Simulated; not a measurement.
# TlPr3, r2SCAN +U: a self-consistent calculation at fixed positions

Program: an electronic-structure code (development build), plane waves with its own PAW datasets. The cell matches entry 1538090 of the Crystallography Open Database, at 1.023 times its volume per atom.

## Input

Lengths are in Å, energies in eV and positions fractional. Keys for the starting density, mixing and convergence are left out.

```yaml
crystal:
  lattice:
    - [5.04870186, 0.0, 0.0]
    - [0.0, 5.04870186, 0.0]
    - [0.0, 0.0, 5.04870186]
  atoms:
    - { symbol: Tl, position: [0.0, 0.0, 0.0] }
    - { symbol: Pr, position: [0.0, 0.5, 0.5] }
    - { symbol: Pr, position: [0.5, 0.0, 0.5] }
    - { symbol: Pr, position: [0.5, 0.5, 0.0] }
  symmetry: { detect: false, time_reversal: true }
kpoints:
  mp_grid: { grid: [4, 4, 4], shift: [0.5, 0.5, 0.5] }
magnetization:
  spin_polarized: true
scf:
  occupations: { method: fermi_dirac }
  lower_state_search: "off"
hamiltonian:
  pseudopotentials: { kind: paw }
  xc: r2scan
  hubbard:
    projectors: all-electron-ortho-atomic
    sites: [{ species: Pr, l: f, u_eff: 6.3 }]
basis:
  ecutwfc: 500
```

## Result

- Free energy: -32304.7493 eV per cell, -8076.1873 eV per atom (its zero depends on the PAW datasets)
- Energy extrapolated to zero smearing: -32304.7008 eV per cell
- Valence electrons: 52
- k-points at the start of the run: 32
- Spin: collinear
- Total spin moment of the cell: about 8.0 μB

Electrons near each atom are the smooth valence density's integral over a sphere (radii in Å: Tl 1.40, Pr 1.40). The spheres may overlap, only waves up to 11 Å⁻¹ are summed, and the values aren't ionic charges. The spin moments are the program's own, from other spheres that don't overlap.

| Atom | Electrons | Spin moment, μB |
|---|---|---|
| Tl 1 | 11.38 | -0.12 |
| Pr 2 | 10.41 | 2.46 |
| Pr 3 | 10.41 | 2.46 |
| Pr 4 | 10.41 | 2.46 |

Long-wave Fourier components of the smooth valence density, as its integral over the cell times exp(-iG·r), in electrons:

| h k l | d, Å | Re | Im |
|---|---|---|---|
| 0 0 1 | 5.049 | 1.02 | 0.00 |
| 0 1 0 | 5.049 | 1.02 | 0.00 |
| 1 0 0 | 5.049 | 1.02 | 0.00 |
| 0 1 1 | 3.570 | 1.43 | 0.00 |
| 0 1 -1 | 3.570 | 1.43 | 0.00 |
| 1 0 1 | 3.570 | 1.43 | 0.00 |
| 1 0 -1 | 3.570 | 1.43 | 0.00 |
| 1 1 0 | 3.570 | 1.43 | 0.00 |
| 1 -1 0 | 3.570 | 1.43 | 0.00 |
| 1 1 1 | 2.915 | 22.5 | 0.00 |
| 1 1 -1 | 2.915 | 22.5 | 0.00 |
| 1 -1 1 | 2.915 | 22.5 | 0.00 |
| 1 -1 -1 | 2.915 | 22.5 | 0.00 |
| 0 0 2 | 2.524 | 18.2 | 0.00 |

This state isn't known to be the ground state. An open f shell has many self-consistent states, and a run often ends in a higher one.
